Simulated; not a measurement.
# ReCaBa2O6, PBE +U with spin-orbit coupling: a self-consistent calculation at fixed positions

Program: an electronic-structure code (development build), plane waves with its own PAW datasets. The cell is a known structure type with other elements put in, at an estimated volume. It was generated, and needn't be a real material.

## Input

Lengths are in Å, energies in eV and positions fractional. Keys for the starting density, mixing and convergence are left out.

```yaml
crystal:
  lattice:
    - [0.0, 4.2023759, 4.2023759]
    - [4.2023759, 0.0, 4.2023759]
    - [4.2023759, 4.2023759, 0.0]
  atoms:
    - { symbol: Re, position: [0.0, 0.0, 0.0] }
    - { symbol: Ca, position: [0.5, 0.5, 0.5] }
    - { symbol: Ba, position: [0.25, 0.25, 0.25] }
    - { symbol: Ba, position: [0.75, 0.75, 0.75] }
    - { symbol: O, position: [0.771275114, 0.228724886, 0.228724886] }
    - { symbol: O, position: [0.228724886, 0.771275114, 0.771275114] }
    - { symbol: O, position: [0.228724886, 0.771275114, 0.228724886] }
    - { symbol: O, position: [0.771275114, 0.228724886, 0.771275114] }
    - { symbol: O, position: [0.228724886, 0.228724886, 0.771275114] }
    - { symbol: O, position: [0.771275114, 0.771275114, 0.228724886] }
kpoints:
  mp_grid: { grid: [4, 4, 4], shift: [0.0, 0.0, 0.0] }
magnetization:
  noncollinear: true
  spin_orbit: true
scf:
  occupations: { method: fermi_dirac, width: 0.015 }
hamiltonian:
  pseudopotentials: { kind: paw_fr }
  xc: pbe
  hubbard:
    projectors: all-electron-ortho-atomic
    sites: [{ species: Re, l: d, u: 4.4, j: 0.63 }]
    double_counting: amf
basis:
  ecutwfc: 420
```

## Result

- Free energy: -28035.7169 eV per cell, -2803.5717 eV per atom (its zero depends on the PAW datasets)
- Energy extrapolated to zero smearing: -28035.7149 eV per cell
- Valence electrons: 81
- k-points at the start of the run: 36 (the crystal's symmetry wasn't imposed)
- Spin: spinor wavefunctions, with every site's spin moment under 0.01 μB

Electrons near each atom are the smooth valence density's integral over a sphere (radii in Å: Re 1.40, Ca 1.40, Ba 1.40, O 0.95). The spheres may overlap, only waves up to 11 Å⁻¹ are summed, and the values aren't ionic charges.

| Atom | Electrons |
|---|---|
| Re 1 | 14.67 |
| Ca 2 | 8.80 |
| Ba 3 | 7.35 |
| Ba 4 | 7.35 |
| O 5 | 5.72 |
| O 6 | 5.72 |
| O 7 | 5.72 |
| O 8 | 5.72 |
| O 9 | 5.72 |
| O 10 | 5.72 |

Eigenvalues of the Hubbard occupation matrices (spin and orbital together):

- Re 1 5d: 0.38 0.38 0.41 0.41 0.41 0.41 0.48 0.48 0.68 0.68

Long-wave Fourier components of the smooth valence density, as the integral over the cell of the density times exp(-iG·r), in electrons:

| h k l | d, Å | Re | Im |
|---|---|---|---|
| 0 0 1 | 4.853 | 8.05 | 0.00 |
| 0 1 0 | 4.853 | 8.05 | 0.00 |
| 1 0 0 | 4.853 | 8.05 | 0.00 |
| 1 1 1 | 4.853 | 8.05 | 0.00 |
| 0 1 1 | 4.202 | 17.6 | 0.00 |
| 1 0 1 | 4.202 | 17.6 | 0.00 |
| 1 1 0 | 4.202 | 17.5 | 0.00 |
| 0 1 -1 | 2.971 | 11.9 | 0.00 |
| 1 0 -1 | 2.971 | 11.9 | 0.00 |
| 1 1 2 | 2.971 | 11.9 | 0.00 |
| 1 2 1 | 2.971 | 11.9 | 0.00 |
| 1 -1 0 | 2.971 | 11.9 | 0.00 |
| 2 1 1 | 2.971 | 11.9 | 0.00 |
| 0 1 2 | 2.534 | 0.72 | 0.00 |

A later search on this cell and these settings reached a state 36 meV per atom lower, so the state above isn't the ground state.
